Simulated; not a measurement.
# Co8B2Pr2Ni4CeCd, PBE: a self-consistent calculation at fixed positions

Program: an electronic-structure code (development build), plane waves with its own PAW datasets. The cell is a stack of two films. It was generated, and needn't be a real material.

## Input

Lengths are in Å, energies in eV and positions fractional. Keys for the starting density, mixing and convergence are left out.

```yaml
crystal:
  lattice:
    - [7.115513, -0.02194, -0.027447]
    - [0.015903, -5.171209, 0.027473]
    - [-0.03077, -0.042491, 7.985006]
  atoms:
    - { symbol: Co, position: [0.461988, 0.646626, 0.273271] }
    - { symbol: Co, position: [0.453741, 0.150501, 0.468558] }
    - { symbol: B, position: [0.957321, 0.645421, 0.273774] }
    - { symbol: B, position: [0.947815, 0.160465, 0.478514] }
    - { symbol: Co, position: [0.736646, 0.914437, 0.361413] }
    - { symbol: Co, position: [0.757473, 0.418216, 0.371567] }
    - { symbol: Co, position: [0.753341, 0.6432, 0.091205] }
    - { symbol: Co, position: [0.172264, 0.68319, 0.087922] }
    - { symbol: Co, position: [0.187398, 0.416287, 0.373898] }
    - { symbol: Co, position: [0.178133, 0.904236, 0.385749] }
    - { symbol: Pr, position: [0.463682, 0.161979, 0.104975] }
    - { symbol: Pr, position: [0.954418, 0.162717, 0.097018] }
    - { symbol: Ni, position: [0.463804, 0.706278, 0.720505] }
    - { symbol: Ni, position: [0.724752, 0.958787, 0.875411] }
    - { symbol: Ni, position: [0.210452, 0.471838, 0.887083] }
    - { symbol: Ni, position: [0.472425, 0.210971, 0.72929] }
    - { symbol: Ce, position: [0.105352, 0.965941, 0.721814] }
    - { symbol: Cd, position: [0.844749, 0.457037, 0.725374] }
kpoints:
  mp_grid: { grid: [3, 4, 3], shift: [0.5, 0.5, 0.5] }
magnetization:
  spin_polarized: false
scf:
  occupations: { method: fermi_dirac }
  lower_state_search: "off"
hamiltonian:
  pseudopotentials: { kind: paw }
  xc: pbe
basis:
  ecutwfc: 420
```

## Result

- Free energy: -93373.4073 eV per cell, -5187.4115 eV per atom (its zero depends on the PAW datasets)
- Energy extrapolated to zero smearing: -93372.6754 eV per cell
- Valence electrons: 272
- k-points at the start of the run: 18
- Spin: not polarised

Electrons near each atom are the smooth valence density's integral over a sphere (radii in Å: Co 1.39, B 1.15, Pr 1.40, Ni 1.38, Ce 1.40, Cd 1.40). The spheres may overlap, only waves up to 11 Å⁻¹ are summed, and the values aren't ionic charges.

| Atom | Electrons |
|---|---|
| Co 1 | 16.61 |
| Co 2 | 16.69 |
| B 3 | 2.90 |
| B 4 | 2.71 |
| Co 5 | 16.70 |
| Co 6 | 16.90 |
| Co 7 | 16.70 |
| Co 8 | 17.03 |
| Co 9 | 16.65 |
| Co 10 | 16.74 |
| Pr 11 | 10.42 |
| Pr 12 | 10.57 |
| Ni 13 | 17.30 |
| Ni 14 | 17.60 |
| Ni 15 | 17.94 |
| Ni 16 | 17.72 |
| Ce 17 | 9.43 |
| Cd 18 | 18.72 |

Long-wave Fourier components of the smooth valence density, as its integral over the cell times exp(-iG·r), in electrons:

| h k l | d, Å | Re | Im |
|---|---|---|---|
| 0 0 1 | 7.984 | -5.76 | -13.3 |
| 1 0 0 | 7.115 | -19.4 | 1.12 |
| 1 0 -1 | 5.333 | 17.6 | 16.0 |
| 1 0 1 | 5.292 | 12.9 | -6.13 |
| 0 1 0 | 5.171 | -16.2 | 9.01 |
| 0 1 1 | 4.362 | 5.33 | 23.7 |
| 0 1 -1 | 4.319 | -30.6 | 16.9 |
| 1 1 0 | 4.195 | -13.6 | 13.5 |
| 1 -1 0 | 4.171 | -12.3 | 5.53 |
| 0 0 2 | 3.992 | -32.8 | 40.3 |
| 1 1 1 | 3.720 | -9.24 | 9.57 |
| 1 -1 -1 | 3.717 | 3.68 | 34.6 |
| 1 1 -1 | 3.708 | 1.74 | 30.8 |
| 1 -1 1 | 3.677 | 2.28 | 16.6 |

This state isn't known to be the ground state.
